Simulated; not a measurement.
# Y2K4Cl12Be, r2SCAN: a self-consistent calculation at fixed positions

Program: an electronic-structure code (development build), plane waves with its own PAW datasets. The cell is a crystal's, with a point defect. It was generated, and needn't be a real material.

## Input

Lengths are in Å, energies in eV and positions fractional. Keys for the starting density, mixing and convergence are left out.

```yaml
crystal:
  lattice:
    - [-5.238446, 10.482084, 5.230636]
    - [5.105628, 0.05153, 4.994758]
    - [5.078588, 5.121828, 0.07857]
  atoms:
    - { symbol: "Y", position: [0.005278, 0.00896, 0.998093] }
    - { symbol: "Y", position: [0.49154, 0.508238, 0.995143] }
    - { symbol: K, position: [0.135236, 0.366824, 0.25343] }
    - { symbol: K, position: [0.624713, 0.882115, 0.249323] }
    - { symbol: K, position: [0.375324, 0.119901, 0.739238] }
    - { symbol: K, position: [0.878612, 0.618571, 0.741421] }
    - { symbol: Cl, position: [0.374658, 0.625165, 0.251756] }
    - { symbol: Cl, position: [0.883311, 0.092452, 0.264808] }
    - { symbol: Cl, position: [0.112225, 0.872875, 0.240608] }
    - { symbol: Cl, position: [0.623782, 0.382788, 0.242525] }
    - { symbol: Cl, position: [0.124243, 0.893773, 0.723688] }
    - { symbol: Cl, position: [0.619997, 0.392577, 0.763431] }
    - { symbol: Cl, position: [0.387558, 0.632716, 0.758038] }
    - { symbol: Cl, position: [0.878591, 0.120697, 0.761573] }
    - { symbol: Cl, position: [0.112908, 0.343264, 0.784565] }
    - { symbol: Cl, position: [0.61356, 0.85509, 0.768675] }
    - { symbol: Cl, position: [0.382001, 0.129287, 0.25158] }
    - { symbol: Cl, position: [0.889325, 0.664967, 0.218974] }
    - { symbol: Be, position: [0.236747, 0.678018, 0.633687] }
kpoints:
  mp_grid: { grid: [2, 3, 3], shift: [0.5, 0.0, 0.0] }
magnetization:
  spin_polarized: false
scf:
  occupations: { method: fermi_dirac, width: 0.0191 }
  lower_state_search: "off"
hamiltonian:
  pseudopotentials: { kind: paw }
  xc: r2scan
basis:
  ecutwfc: 500
```

## Result

- Free energy: -27021.4287 eV per cell, -1422.1805 eV per atom (its zero depends on the PAW datasets)
- Energy extrapolated to zero smearing: -27021.4287 eV per cell
- Valence electrons: 144
- k-points at the start of the run: 9
- Spin: not polarised

Electrons near each atom are the smooth valence density's integral over a sphere (radii in Å: Y 1.40, K 1.40, Cl 1.28, Be 1.31). The spheres may overlap, only waves up to 11 Å⁻¹ are summed, and the values aren't ionic charges.

| Atom | Electrons |
|---|---|
| Y 1 | 9.48 |
| Y 2 | 9.30 |
| K 3 | 7.77 |
| K 4 | 7.77 |
| K 5 | 7.77 |
| K 6 | 7.77 |
| Cl 7 | 6.27 |
| Cl 8 | 6.29 |
| Cl 9 | 6.34 |
| Cl 10 | 6.23 |
| Cl 11 | 6.25 |
| Cl 12 | 6.28 |
| Cl 13 | 6.35 |
| Cl 14 | 6.26 |
| Cl 15 | 6.39 |
| Cl 16 | 6.32 |
| Cl 17 | 6.29 |
| Cl 18 | 6.34 |
| Be 19 | 1.11 |

Long-wave Fourier components of the smooth valence density, as its integral over the cell times exp(-iG·r), in electrons:

| h k l | d, Å | Re | Im |
|---|---|---|---|
| 1 0 0 | 12.034 | 0.24 | -2.62 |
| 0 1 1 | 6.152 | -1.26 | -2.49 |
| 1 0 1 | 6.117 | -0.03 | 0.67 |
| 2 0 0 | 6.017 | 22.3 | 0.25 |
| 0 1 0 | 6.009 | 2.38 | 2.32 |
| 1 1 1 | 5.915 | 23.4 | -0.32 |
| 1 -1 0 | 5.833 | 21.9 | 1.14 |
| 0 0 1 | 5.794 | 18.6 | 0.59 |
| 2 0 1 | 5.165 | 11.6 | -0.22 |
| 1 -1 -1 | 5.125 | 11.9 | 3.86 |
| 1 1 0 | 5.012 | 11.9 | -1.09 |
| 2 1 1 | 4.738 | 0.19 | -1.15 |
| 2 -1 0 | 4.720 | 3.11 | -0.72 |
| 1 0 -1 | 4.630 | 0.21 | 1.82 |

This state isn't known to be the ground state.
